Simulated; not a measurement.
# NbNaO6PbZr, PBE +U: a self-consistent calculation at fixed positions

Program: an electronic-structure code (development build), plane waves with its own PAW datasets. The cell is a stack of two films. It was generated, and needn't be a real material.

## Input

Lengths are in Å, energies in eV and positions fractional. Keys for the starting density, mixing and convergence are left out.

```yaml
crystal:
  lattice:
    - [4.121174, -1.0e-05, 0.000267]
    - [-1.2e-05, 4.933572, -0.000135]
    - [0.000494, -0.000209, 7.627982]
  atoms:
    - { symbol: Nb, position: [0.181486, 0.325822, 0.111234] }
    - { symbol: Na, position: [0.680729, 0.814356, 0.100784] }
    - { symbol: O, position: [0.701368, 0.345205, 0.090032] }
    - { symbol: O, position: [0.180429, 0.088775, 0.315424] }
    - { symbol: O, position: [0.180211, 0.554016, 0.310187] }
    - { symbol: Pb, position: [0.718149, 0.286236, 0.827561] }
    - { symbol: O, position: [0.761336, 0.793643, 0.571137] }
    - { symbol: O, position: [0.249388, 0.785993, 0.812694] }
    - { symbol: O, position: [0.239062, 0.285307, 0.572366] }
    - { symbol: Zr, position: [0.254514, 0.792538, 0.568996] }
kpoints:
  mp_grid: { grid: [5, 4, 3], shift: [0.5, 0.5, 0.0] }
magnetization:
  spin_polarized: true
scf:
  occupations: { method: fermi_dirac }
hamiltonian:
  pseudopotentials: { kind: paw }
  xc: pbe
  hubbard:
    projectors: all-electron-ortho-atomic
    sites: [{ species: Nb, l: d, u: 3.33, j: 0.85 }]
basis:
  ecutwfc: 420
```

## Result

- Free energy: -25530.4882 eV per cell, -2553.0488 eV per atom (its zero depends on the PAW datasets)
- Energy extrapolated to zero smearing: -25530.4557 eV per cell
- Valence electrons: 84
- k-points at the start of the run: 30
- Spin: collinear, with every site's spin moment under 0.01 μB

Electrons near each atom are the smooth valence density's integral over a sphere (radii in Å: Nb 1.40, Na 1.40, O 0.95, Pb 1.40, Zr 1.40). The spheres may overlap, only waves up to 11 Å⁻¹ are summed, and the values aren't ionic charges.

| Atom | Electrons |
|---|---|
| Nb 1 | 11.79 |
| Na 2 | 8.28 |
| O 3 | 5.83 |
| O 4 | 5.53 |
| O 5 | 5.60 |
| Pb 6 | 12.07 |
| O 7 | 5.68 |
| O 8 | 5.65 |
| O 9 | 5.41 |
| Zr 10 | 10.39 |

Eigenvalues of the Hubbard occupation matrices (spin up; spin down):

- Nb 1 4d: 0.30 0.32 0.34 0.35 0.43; 0.30 0.32 0.34 0.35 0.43

Long-wave Fourier components of the smooth valence density, as its integral over the cell times exp(-iG·r), in electrons:

| h k l | d, Å | Re | Im |
|---|---|---|---|
| 0 0 1 | 7.628 | 3.78 | -0.28 |
| 0 1 0 | 4.934 | -3.54 | -3.67 |
| 0 1 -1 | 4.143 | -2.07 | -16.0 |
| 0 1 1 | 4.143 | -9.56 | -9.72 |
| 1 0 0 | 4.121 | 2.03 | -9.11 |
| 0 0 2 | 3.814 | 0.71 | -14.9 |
| 1 0 1 | 3.626 | -10.5 | 10.6 |
| 1 0 -1 | 3.626 | 2.59 | 20.1 |
| 1 -1 0 | 3.163 | -2.14 | 4.18 |
| 1 1 0 | 3.163 | -0.93 | -1.98 |
| 0 1 -2 | 3.018 | -3.49 | 3.79 |
| 0 1 2 | 3.017 | 5.56 | 5.13 |
| 1 -1 1 | 2.922 | 4.64 | -10.4 |
| 1 1 1 | 2.922 | 1.83 | 13.7 |

This state isn't known to be the ground state.
